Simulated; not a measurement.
# SbMn3N, PBE: a self-consistent calculation at fixed positions

Program: an electronic-structure code (development build), plane waves with its own PAW datasets. The cell is a known structure type with other elements put in, then strained and with its atoms displaced. It was generated, and needn't be a real material.

## Input

Lengths are in Å, energies in eV and positions fractional. Keys for the starting density, mixing and convergence are left out.

```yaml
crystal:
  lattice:
    - [4.171199, -0.000344, -0.002522]
    - [-0.000344, 4.170583, -0.004782]
    - [-0.002522, -0.004782, 4.171884]
  atoms:
    - { symbol: Sb, position: [0.98024, 0.972577, 0.978467] }
    - { symbol: Mn, position: [0.014511, 0.472695, 0.502623] }
    - { symbol: Mn, position: [0.516253, 0.023308, 0.474685] }
    - { symbol: Mn, position: [0.496348, 0.515877, 0.000491] }
    - { symbol: "N", position: [0.463006, 0.494632, 0.482472] }
kpoints:
  mp_grid: { grid: [4, 4, 4], shift: [0.5, 0.0, 0.0] }
magnetization:
  spin_polarized: false
scf:
  occupations: { method: fermi_dirac }
  lower_state_search: "off"
hamiltonian:
  pseudopotentials: { kind: paw }
  xc: pbe
basis:
  ecutwfc: 420
```

## Result

- Free energy: -18563.3399 eV per cell, -3712.6680 eV per atom (its zero depends on the PAW datasets)
- Energy extrapolated to zero smearing: -18563.1900 eV per cell
- Valence electrons: 65
- k-points at the start of the run: 32
- Spin: not polarised

Electrons near each atom are the smooth valence density's integral over a sphere (radii in Å: Sb 1.40, Mn 1.40, N 1.02). The spheres may overlap, only waves up to 11 Å⁻¹ are summed, and the values aren't ionic charges.

| Atom | Electrons |
|---|---|
| Sb 1 | 13.08 |
| Mn 2 | 14.66 |
| Mn 3 | 14.55 |
| Mn 4 | 14.53 |
| N 5 | 4.92 |

Long-wave Fourier components of the smooth valence density, as its integral over the cell times exp(-iG·r), in electrons:

| h k l | d, Å | Re | Im |
|---|---|---|---|
| 0 0 1 | 4.172 | -5.08 | -0.73 |
| 1 0 0 | 4.171 | -5.13 | 0.29 |
| 0 1 0 | 4.171 | -5.22 | -0.92 |
| 0 1 -1 | 2.953 | 2.00 | 6.16 |
| 1 0 -1 | 2.951 | 1.31 | -1.87 |
| 1 -1 0 | 2.950 | 1.88 | 3.76 |
| 1 1 0 | 2.949 | 1.48 | 4.37 |
| 1 0 1 | 2.948 | 1.21 | 4.88 |
| 0 1 1 | 2.946 | 1.14 | 5.68 |
| 1 1 -1 | 2.411 | 30.3 | -2.63 |
| 1 -1 1 | 2.409 | 30.6 | 0.18 |
| 1 -1 -1 | 2.408 | 30.6 | -3.63 |
| 1 1 1 | 2.405 | 30.5 | 1.01 |
| 0 0 2 | 2.086 | 31.1 | 4.23 |

This state isn't known to be the ground state.
